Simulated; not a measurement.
# Fe9CoLa2, PBE: a self-consistent calculation at fixed positions

Program: an electronic-structure code (development build), plane waves with its own PAW datasets. The cell is a crystal's, with a point defect. It was generated, and needn't be a real material.

## Input

Lengths are in Å, energies in eV and positions fractional. Keys for the starting density, mixing and convergence are left out.

```yaml
crystal:
  lattice:
    - [5.027824, 0.061894, -0.026334]
    - [-2.481146, 4.329461, 3.981779]
    - [2.439473, -4.456503, 4.094492]
  atoms:
    - { symbol: Fe, position: [0.333191, 0.815448, 0.170174], spin: 4.0 }
    - { symbol: Co, position: [0.336829, 0.338334, 0.651936], spin: 3.0 }
    - { symbol: Fe, position: [0.647849, 0.641316, 0.345691], spin: 4.0 }
    - { symbol: Fe, position: [0.652095, 0.188572, 0.836348], spin: 4.0 }
    - { symbol: Fe, position: [0.480147, 0.243886, 0.261038], spin: -4.0 }
    - { symbol: Fe, position: [0.52661, 0.767951, 0.734126], spin: -4.0 }
    - { symbol: Fe, position: [0.50555, 0.497507, 0.014084], spin: -4.0 }
    - { symbol: Fe, position: [0.478988, 0.974963, 0.511578], spin: -4.0 }
    - { symbol: Fe, position: [0.009213, 0.507367, 0.988591], spin: -4.0 }
    - { symbol: Fe, position: [0.003895, 0.996543, 0.514794], spin: -4.0 }
    - { symbol: La, position: [0.013077, 0.009451, 0.997573] }
    - { symbol: La, position: [0.011908, 0.489381, 0.5066] }
kpoints:
  mp_grid: { grid: [4, 3, 3], shift: [0.5, 0.5, 0.0] }
magnetization:
  spin_polarized: true
scf:
  occupations: { method: fermi_dirac }
hamiltonian:
  pseudopotentials: { kind: paw }
  xc: pbe
basis:
  ecutwfc: 420
```

## Result

- Free energy: -57949.4298 eV per cell, -4829.1192 eV per atom (its zero depends on the PAW datasets)
- Energy extrapolated to zero smearing: -57949.2057 eV per cell
- Valence electrons: 183
- k-points at the start of the run: 18
- Spin: collinear
- Total spin moment of the cell: about -20.7 μB

Electrons near each atom are the smooth valence density's integral over a sphere (radii in Å: Fe 1.40, Co 1.39, La 1.40). The spheres may overlap, only waves up to 11 Å⁻¹ are summed, and the values aren't ionic charges. The spin moments are the program's own, from other spheres that don't overlap.

| Atom | Electrons | Spin moment, μB |
|---|---|---|
| Fe 1 | 15.79 | -2.34 |
| Co 2 | 16.89 | -1.45 |
| Fe 3 | 15.92 | -2.27 |
| Fe 4 | 15.91 | -2.22 |
| Fe 5 | 15.86 | -2.29 |
| Fe 6 | 15.91 | -2.15 |
| Fe 7 | 15.96 | -2.07 |
| Fe 8 | 15.94 | -2.17 |
| Fe 9 | 15.79 | -2.35 |
| Fe 10 | 15.86 | -2.30 |
| La 11 | 8.36 | 0.16 |
| La 12 | 8.45 | 0.13 |

Long-wave Fourier components of the smooth valence density, as its integral over the cell times exp(-iG·r), in electrons:

| h k l | d, Å | Re | Im |
|---|---|---|---|
| 0 0 1 | 6.057 | -5.23 | 3.07 |
| 0 1 0 | 5.871 | -4.10 | -0.20 |
| 0 1 -1 | 4.421 | -39.5 | -5.30 |
| 1 0 0 | 4.416 | -43.7 | -5.28 |
| 1 -1 1 | 4.325 | -39.8 | -3.57 |
| 1 -1 0 | 4.286 | 3.46 | -1.98 |
| 1 0 1 | 4.248 | -0.36 | 5.43 |
| 0 1 1 | 4.037 | -13.1 | 2.00 |
| 1 0 -1 | 3.136 | 6.95 | 0.42 |
| 1 1 0 | 3.070 | -0.05 | -2.05 |
| 1 -1 2 | 3.057 | 9.09 | -4.60 |
| 0 0 2 | 3.029 | 11.1 | -5.87 |
| 1 -2 1 | 3.022 | 7.08 | 3.31 |
| 1 -1 -1 | 3.016 | 2.92 | -0.97 |

This state isn't known to be the ground state.
